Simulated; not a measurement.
# Ru2Sb4Zn4O4, PBE: a self-consistent calculation at fixed positions

Program: an electronic-structure code (development build), plane waves with its own PAW datasets. The cell is a stack of two films. It was generated, and needn't be a real material.

## Input

Lengths are in Å, energies in eV and positions fractional. Keys for the starting density, mixing and convergence are left out.

```yaml
crystal:
  lattice:
    - [3.155453, -0.02094, -0.07629]
    - [-0.036338, 5.629948, -0.065838]
    - [-0.306063, -0.152212, 12.569884]
  atoms:
    - { symbol: Ru, position: [0.765301, 0.765696, 0.138285] }
    - { symbol: Ru, position: [0.265211, 0.250194, 0.410985] }
    - { symbol: Sb, position: [0.786278, 0.944038, 0.332988] }
    - { symbol: Sb, position: [0.746995, 0.563599, 0.487526] }
    - { symbol: Sb, position: [0.28212, 0.425176, 0.210021] }
    - { symbol: Sb, position: [0.280966, 0.078643, 0.060239] }
    - { symbol: Zn, position: [0.227556, 0.687287, 0.641898] }
    - { symbol: Zn, position: [0.710626, 0.694679, 0.844003] }
    - { symbol: Zn, position: [0.72798, 0.187877, 0.706183] }
    - { symbol: Zn, position: [0.204878, 0.180111, 0.908647] }
    - { symbol: O, position: [0.223512, 0.067175, 0.640615] }
    - { symbol: O, position: [0.711254, 0.075208, 0.84097] }
    - { symbol: O, position: [0.687608, 0.566056, 0.704414] }
    - { symbol: O, position: [0.216527, 0.578684, 0.912329] }
kpoints:
  mp_grid: { grid: [6, 3, 2], shift: [0.5, 0.5, 0.0] }
magnetization:
  spin_polarized: false
scf:
  occupations: { method: fermi_dirac, width: 0.0153 }
  lower_state_search: "off"
hamiltonian:
  pseudopotentials: { kind: paw }
  xc: pbe
basis:
  ecutwfc: 420
```

## Result

- Free energy: -53234.9803 eV per cell, -3802.4986 eV per atom (its zero depends on the PAW datasets)
- Energy extrapolated to zero smearing: -53234.9803 eV per cell
- Valence electrons: 164
- k-points at the start of the run: 18
- Spin: not polarised

Electrons near each atom are the smooth valence density's integral over a sphere (radii in Å: Ru 1.40, Sb 1.40, Zn 1.40, O 0.95). The spheres may overlap, only waves up to 11 Å⁻¹ are summed, and the values aren't ionic charges.

| Atom | Electrons |
|---|---|
| Ru 1 | 15.26 |
| Ru 2 | 15.39 |
| Sb 3 | 13.34 |
| Sb 4 | 13.39 |
| Sb 5 | 13.24 |
| Sb 6 | 13.75 |
| Zn 7 | 12.05 |
| Zn 8 | 12.02 |
| Zn 9 | 12.21 |
| Zn 10 | 12.52 |
| O 11 | 5.63 |
| O 12 | 5.80 |
| O 13 | 5.78 |
| O 14 | 5.61 |

Long-wave Fourier components of the smooth valence density, as its integral over the cell times exp(-iG·r), in electrons:

| h k l | d, Å | Re | Im |
|---|---|---|---|
| 0 0 1 | 12.556 | 0.91 | 1.69 |
| 0 0 2 | 6.278 | -8.59 | 2.08 |
| 0 1 0 | 5.628 | 2.34 | -2.05 |
| 0 1 -1 | 5.183 | 14.7 | 4.89 |
| 0 1 1 | 5.090 | 12.1 | -0.48 |
| 0 1 -2 | 4.242 | -15.8 | -9.54 |
| 0 0 3 | 4.185 | -3.88 | -8.28 |
| 0 1 2 | 4.141 | 15.3 | -0.53 |
| 0 1 -3 | 3.398 | 33.2 | -2.08 |
| 0 1 3 | 3.320 | 16.4 | -25.3 |
| 1 0 0 | 3.152 | -2.52 | -0.19 |
| 0 0 4 | 3.139 | -30.0 | 22.6 |
| 1 0 -1 | 3.093 | 6.32 | -6.60 |
| 1 0 1 | 3.023 | -8.09 | -9.95 |

This state isn't known to be the ground state.
